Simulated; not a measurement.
# V2Cl6Re, PBE: a self-consistent calculation at fixed positions

Program: an electronic-structure code (development build), plane waves with its own PAW datasets. The cell is a known structure type with other elements put in, then strained and with its atoms displaced. It was generated, and needn't be a real material.

## Input

Lengths are in Å, energies in eV and positions fractional. Keys for the starting density, mixing and convergence are left out.

```yaml
crystal:
  lattice:
    - [0.0486, 4.570365, 4.805535]
    - [4.403239, 0.045687, 4.808448]
    - [4.500315, 4.670354, -0.051389]
  atoms:
    - { symbol: V, position: [0.255852, 0.232648, 0.236299], spin: 2.0 }
    - { symbol: V, position: [0.732148, 0.728794, 0.770772], spin: 2.0 }
    - { symbol: Cl, position: [0.76854, 0.221279, 0.227329] }
    - { symbol: Cl, position: [0.226306, 0.781847, 0.197969] }
    - { symbol: Cl, position: [0.210941, 0.796179, 0.765843] }
    - { symbol: Cl, position: [0.780593, 0.233317, 0.784749] }
    - { symbol: Cl, position: [0.220192, 0.232561, 0.778596] }
    - { symbol: Cl, position: [0.779107, 0.76539, 0.205804] }
    - { symbol: Re, position: [0.99749, 0.019106, 0.987867], spin: 2.0 }
kpoints:
  mp_grid: { grid: [4, 4, 4], shift: [0.5, 0.0, 0.5] }
magnetization:
  spin_polarized: true
  magnetic_field: -330.62
scf:
  occupations: { method: fermi_dirac }
hamiltonian:
  pseudopotentials: { kind: paw }
  xc: pbe
basis:
  ecutwfc: 420
```

## Result

- Free energy: -23162.2324 eV per cell, -2573.5814 eV per atom (its zero depends on the PAW datasets)
- Energy extrapolated to zero smearing: -23162.0088 eV per cell
- Valence electrons: 83
- k-points at the start of the run: 32
- Spin: collinear
- Total spin moment of the cell: about -6.8 μB

Electrons near each atom are the smooth valence density's integral over a sphere (radii in Å: V 1.40, Cl 1.28, Re 1.40). The spheres may overlap, only waves up to 11 Å⁻¹ are summed, and the values aren't ionic charges. The spin moments are the program's own, from other spheres that don't overlap.

| Atom | Electrons | Spin moment, μB |
|---|---|---|
| V 1 | 11.49 | -3.25 |
| V 2 | 11.50 | -3.20 |
| Cl 3 | 6.74 | 0.02 |
| Cl 4 | 6.65 | 0.02 |
| Cl 5 | 6.74 | 0.02 |
| Cl 6 | 6.84 | 0.03 |
| Cl 7 | 6.49 | 0.02 |
| Cl 8 | 6.33 | 0.02 |
| Re 9 | 16.13 | 0.17 |

Long-wave Fourier components of the smooth valence density, as its integral over the cell times exp(-iG·r), in electrons:

| h k l | d, Å | Re | Im |
|---|---|---|---|
| 0 0 1 | 5.421 | 21.5 | 1.18 |
| 1 1 1 | 5.345 | 17.5 | -0.34 |
| 0 1 0 | 5.264 | 17.1 | -1.66 |
| 1 0 0 | 5.262 | 16.4 | 0.22 |
| 1 1 0 | 4.832 | 2.02 | -5.30 |
| 1 0 1 | 4.596 | 1.94 | 1.85 |
| 0 1 1 | 4.426 | 1.54 | -1.56 |
| 0 1 -1 | 3.349 | 19.6 | 1.22 |
| 2 1 1 | 3.312 | 19.7 | 3.53 |
| 1 0 -1 | 3.280 | 19.5 | -0.09 |
| 1 2 1 | 3.247 | 18.7 | 2.35 |
| 1 1 2 | 3.240 | 19.8 | 2.58 |
| 1 -1 0 | 3.138 | 19.2 | -1.29 |
| 1 1 -1 | 2.903 | 3.59 | -2.13 |

This state isn't known to be the ground state.
